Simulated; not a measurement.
# Fe2C2O6, PBE +U: a self-consistent calculation at fixed positions

Program: an electronic-structure code (development build), plane waves with its own PAW datasets. The cell matches entry 9014728 of the Crystallography Open Database, at 1.048 times its volume per atom.

## Input

Lengths are in Å, energies in eV and positions fractional. Keys for the starting density, mixing and convergence are left out.

```yaml
crystal:
  lattice:
    - [2.3553354, 1.35985698, 5.07266202]
    - [-2.3553354, 1.35985698, 5.07266202]
    - [0.0, -2.7197038, 5.07266202]
  atoms:
    - { symbol: Fe, position: [0.0, 0.0, 0.0], spin: 4.0 }
    - { symbol: Fe, position: [0.5, 0.5, 0.5], spin: -4.0 }
    - { symbol: C, position: [0.25, 0.25, 0.25] }
    - { symbol: C, position: [0.75, 0.75, 0.75] }
    - { symbol: O, position: [0.528, 0.972, 0.25] }
    - { symbol: O, position: [0.25, 0.528, 0.972] }
    - { symbol: O, position: [0.972, 0.25, 0.528] }
    - { symbol: O, position: [0.472, 0.028, 0.75] }
    - { symbol: O, position: [0.75, 0.472, 0.028] }
    - { symbol: O, position: [0.028, 0.75, 0.472] }
kpoints:
  mp_grid: { grid: [5, 5, 5], shift: [0.0, 0.0, 0.0] }
magnetization:
  spin_polarized: true
scf:
  occupations: { method: gaussian, width: 0.0702 }
hamiltonian:
  pseudopotentials: { kind: paw }
  xc: pbe
  hubbard:
    projectors: all-electron-ortho-atomic
    sites: [{ species: Fe, l: d, u_eff: 6.57 }]
basis:
  ecutwfc: 420
```

## Result

- Free energy: -12862.4139 eV per cell, -1286.2414 eV per atom (its zero depends on the PAW datasets)
- Energy extrapolated to zero smearing: -12862.4139 eV per cell
- Valence electrons: 76
- k-points at the start of the run: 63 (the crystal's symmetry wasn't imposed)
- Spin: collinear
- Total spin moment of the cell: about 0.0 μB

Electrons near each atom are the smooth valence density's integral over a sphere (radii in Å: Fe 1.40, C 1.06, O 0.95). The spheres may overlap, only waves up to 11 Å⁻¹ are summed, and the values aren't ionic charges. The spin moments are the program's own, from other spheres that don't overlap.

| Atom | Electrons | Spin moment, μB |
|---|---|---|
| Fe 1 | 15.28 | 3.51 |
| Fe 2 | 15.28 | -3.51 |
| C 3 | 5.69 | 0.00 |
| C 4 | 5.69 | 0.00 |
| O 5 | 5.96 | 0.00 |
| O 6 | 5.96 | 0.00 |
| O 7 | 5.96 | 0.00 |
| O 8 | 5.96 | 0.00 |
| O 9 | 5.96 | 0.00 |
| O 10 | 5.96 | 0.00 |

Long-wave Fourier components of the smooth valence density, as its integral over the cell times exp(-iG·r), in electrons:

| h k l | d, Å | Re | Im |
|---|---|---|---|
| 1 0 0 | 3.940 | -0.03 | 0.00 |
| 0 0 1 | 3.940 | 0.03 | 0.00 |
| 1 1 0 | 3.595 | 13.5 | 0.00 |
| 1 0 1 | 3.595 | 13.4 | 0.00 |
| 0 1 1 | 3.595 | 13.5 | 0.00 |
| 1 2 1 | 2.782 | 30.8 | 0.00 |
| 2 1 1 | 2.782 | 30.8 | 0.00 |
| 1 1 2 | 2.782 | 30.8 | 0.00 |
| 2 2 2 | 2.536 | -6.44 | 0.00 |
| 2 2 1 | 2.439 | -0.18 | 0.00 |
| 1 2 2 | 2.439 | 0.18 | 0.00 |
| 1 0 -1 | 2.355 | 12.7 | 0.00 |
| 0 1 -1 | 2.355 | 12.6 | 0.00 |
| 1 -1 0 | 2.355 | 12.6 | 0.00 |

This state isn't known to be the ground state.
